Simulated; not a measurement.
# AgO2In, PBE with spin-orbit coupling: a self-consistent calculation at fixed positions

Program: an electronic-structure code (development build), plane waves with its own PAW datasets. The cell is strained, with displaced atoms. It was generated, and needn't be a real material.

## Input

Lengths are in Å, energies in eV and positions fractional. Keys for the starting density, mixing and convergence are left out.

```yaml
crystal:
  lattice:
    - [1.687789, 2.856555, 0.005901]
    - [-1.686765, 2.855965, -0.006535]
    - [0.02354, -1.904876, 6.482722]
  atoms:
    - { symbol: Ag, position: [0.009023, 0.019119, 0.006076] }
    - { symbol: O, position: [0.11967, 0.090561, 0.347608] }
    - { symbol: O, position: [0.897077, 0.945161, 0.696442] }
    - { symbol: In, position: [0.434368, 0.53417, 0.49539] }
kpoints:
  mp_grid: { grid: [6, 6, 3], shift: [0.5, 0.0, 0.0] }
magnetization:
  noncollinear: true
  spin_orbit: true
scf:
  occupations: { method: methfessel_paxton, width: 0.0224 }
hamiltonian:
  pseudopotentials: { kind: paw_fr }
  xc: pbe
basis:
  ecutwfc: 420
```

## Result

- Free energy: -14326.2475 eV per cell, -3581.5619 eV per atom (its zero depends on the PAW datasets)
- Energy extrapolated to zero smearing: -14326.2475 eV per cell
- Valence electrons: 44
- k-points at the start of the run: 54
- Spin: spinor wavefunctions, with every site's spin moment under 0.01 μB

Electrons near each atom are the smooth valence density's integral over a sphere (radii in Å: Ag 1.40, O 0.95, In 1.40). The spheres may overlap, only waves up to 11 Å⁻¹ are summed, and the values aren't ionic charges.

| Atom | Electrons |
|---|---|
| Ag 1 | 18.05 |
| O 2 | 5.68 |
| O 3 | 5.61 |
| In 4 | 11.61 |

Long-wave Fourier components of the smooth valence density, as the integral over the cell of the density times exp(-iG·r), in electrons:

| h k l | d, Å | Re | Im |
|---|---|---|---|
| 0 0 1 | 6.482 | 0.85 | -0.21 |
| 0 0 2 | 3.241 | 16.0 | 0.90 |
| 1 0 0 | 2.877 | 12.2 | -3.95 |
| 0 1 0 | 2.870 | 12.8 | -0.82 |
| 1 1 -1 | 2.826 | 10.3 | -2.97 |
| 0 1 -1 | 2.788 | 18.5 | -2.64 |
| 1 0 -1 | 2.780 | 20.3 | 2.58 |
| 1 1 0 | 2.740 | 21.7 | -1.29 |
| 1 0 1 | 2.501 | 9.49 | 3.04 |
| 0 1 1 | 2.487 | 10.8 | -1.35 |
| 1 1 -2 | 2.463 | 9.39 | -1.02 |
| 0 1 -2 | 2.335 | -1.86 | 0.10 |
| 1 0 -2 | 2.321 | -2.25 | -3.36 |
| 1 1 1 | 2.302 | -2.73 | -1.33 |

This state isn't known to be the ground state.
